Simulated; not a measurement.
# Os2O4, ωPBEh: a self-consistent calculation at fixed positions

Program: an electronic-structure code (development build), plane waves with its own PAW datasets. The cell is strained, with displaced atoms. It was generated, and needn't be a real material.

## Input

Lengths are in Å, energies in eV and positions fractional. Keys for the starting density, mixing and convergence are left out.

```yaml
crystal:
  lattice:
    - [4.547823, 0.071428, -0.052412]
    - [0.071428, 4.649521, 0.003008]
    - [-0.037081, 0.002128, 3.254074]
  atoms:
    - { symbol: Os, position: [0.020255, 0.031451, 0.03758], spin: 2.0 }
    - { symbol: Os, position: [0.543962, 0.511498, 0.493485], spin: 2.0 }
    - { symbol: O, position: [0.268343, 0.276481, 0.965518] }
    - { symbol: O, position: [0.208066, 0.767609, 0.531489] }
    - { symbol: O, position: [0.678785, 0.6681, 0.967196] }
    - { symbol: O, position: [0.818539, 0.200525, 0.564072] }
kpoints:
  mp_grid: { grid: [4, 4, 6], shift: [0, 0, 0] }
magnetization:
  spin_polarized: true
scf:
  occupations: { method: methfessel_paxton, width: 0.0256 }
hamiltonian:
  pseudopotentials: { kind: paw }
  xc: wpbeh
basis:
  ecutwfc: 420
```

## Result

- Free energy: -25012.2289 eV per cell, -4168.7048 eV per atom (its zero depends on the PAW datasets)
- Energy extrapolated to zero smearing: -25012.2289 eV per cell
- Valence electrons: 56
- k-points at the start of the run: 52
- Spin: collinear
- Total spin moment of the cell: about 0.0 μB

Electrons near each atom are the smooth valence density's integral over a sphere (radii in Å: Os 1.40, O 0.95). The spheres may overlap, only waves up to 11 Å⁻¹ are summed, and the values aren't ionic charges. The spin moments are the program's own, from other spheres that don't overlap.

| Atom | Electrons | Spin moment, μB |
|---|---|---|
| Os 1 | 15.61 | 0.55 |
| Os 2 | 15.48 | -0.72 |
| O 3 | 5.96 | 0.28 |
| O 4 | 5.75 | -0.10 |
| O 5 | 5.87 | -0.10 |
| O 6 | 5.88 | -0.08 |

Long-wave Fourier components of the smooth valence density, as its integral over the cell times exp(-iG·r), in electrons:

| h k l | d, Å | Re | Im |
|---|---|---|---|
| 0 1 0 | 4.648 | -1.47 | -1.84 |
| 1 0 0 | 4.545 | 1.09 | 0.93 |
| 1 1 0 | 3.301 | 20.3 | -8.84 |
| 0 0 1 | 3.253 | -0.10 | 2.09 |
| 1 -1 0 | 3.200 | 20.0 | 0.11 |
| 1 0 -1 | 2.675 | 11.2 | -1.93 |
| 0 1 1 | 2.668 | 11.7 | -4.37 |
| 0 1 -1 | 2.663 | 10.7 | -1.48 |
| 1 0 1 | 2.617 | 9.39 | -4.02 |
| 1 1 -1 | 2.335 | -12.1 | -1.17 |
| 0 2 0 | 2.324 | 0.78 | -6.80 |
| 1 -1 -1 | 2.302 | 13.1 | 2.75 |
| 1 1 1 | 2.300 | -12.3 | -2.75 |
| 2 0 0 | 2.273 | 0.56 | -6.02 |

This state isn't known to be the ground state.
